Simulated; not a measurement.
# Zn2B2Ba2, a composed functional: a self-consistent calculation at fixed positions

Program: an electronic-structure code (development build), plane waves with its own PAW datasets. The cell is a known structure type with other elements put in, then strained and with its atoms displaced. It was generated, and needn't be a real material.

## Input

Lengths are in Å, energies in eV and positions fractional. Keys for the starting density, mixing and convergence are left out.

```yaml
crystal:
  lattice:
    - [4.244665, -0.009843, 0.006904]
    - [-2.130857, 3.690862, -0.018191]
    - [0.013981, -0.034463, 8.585739]
  atoms:
    - { symbol: Zn, position: [0.322762, 0.664906, 0.754285] }
    - { symbol: Zn, position: [0.61667, 0.344761, 0.24855] }
    - { symbol: B, position: [0.313635, 0.691551, 0.241] }
    - { symbol: B, position: [0.633975, 0.340234, 0.738651] }
    - { symbol: Ba, position: [0.993725, 0.038006, 0.990322] }
    - { symbol: Ba, position: [0.965354, 0.998975, 0.494847] }
kpoints:
  mp_grid: { grid: [3, 3, 1], shift: [0, 0, 0] }
magnetization:
  spin_polarized: false
scf:
  occupations: { method: fermi_dirac }
hamiltonian:
  pseudopotentials: { kind: paw }
  xc: { exchange: pbe, correlation: pbe, exx: { coeff: 0.107 } }
basis:
  ecutwfc: 420
```

## Result

The hybrid ran on the mesh above. Its free energy and density were then corrected to a 5×5×2 mesh, by adding the change that a PBE run showed between the two meshes.

- Free energy: -18849.3233 eV per cell, -3141.5539 eV per atom (its zero depends on the PAW datasets)
- Valence electrons: 50
- k-points at the start of the run: 5
- Spin: not polarised

Electrons near each atom are the smooth valence density's integral over a sphere (radii in Å: Zn 1.40, B 1.15, Ba 1.40). The spheres may overlap, only waves up to 11 Å⁻¹ are summed, and the values aren't ionic charges.

| Atom | Electrons |
|---|---|
| Zn 1 | 11.26 |
| Zn 2 | 11.24 |
| B 3 | 2.32 |
| B 4 | 2.33 |
| Ba 5 | 7.41 |
| Ba 6 | 7.40 |

Long-wave Fourier components of the smooth valence density, as its integral over the cell times exp(-iG·r), in electrons:

| h k l | d, Å | Re | Im |
|---|---|---|---|
| 0 0 1 | 8.585 | 0.36 | 0.24 |
| 0 0 2 | 4.293 | -12.9 | 0.86 |
| 0 1 0 | 3.686 | -2.28 | -0.63 |
| 1 -1 0 | 3.686 | 1.02 | 0.37 |
| 1 0 0 | 3.671 | -3.68 | -1.24 |
| 0 1 -1 | 3.397 | 11.9 | -0.94 |
| 1 -1 1 | 3.395 | -14.0 | -2.24 |
| 1 -1 -1 | 3.378 | 13.4 | 3.41 |
| 0 1 1 | 3.377 | -12.4 | -0.38 |
| 1 0 -1 | 3.377 | -11.3 | -3.44 |
| 1 0 1 | 3.374 | 11.3 | 1.28 |
| 0 0 3 | 2.862 | -0.88 | 0.30 |
| 0 1 -2 | 2.808 | 16.1 | -1.57 |
| 1 -1 2 | 2.806 | 11.8 | 3.47 |

This state isn't known to be the ground state.
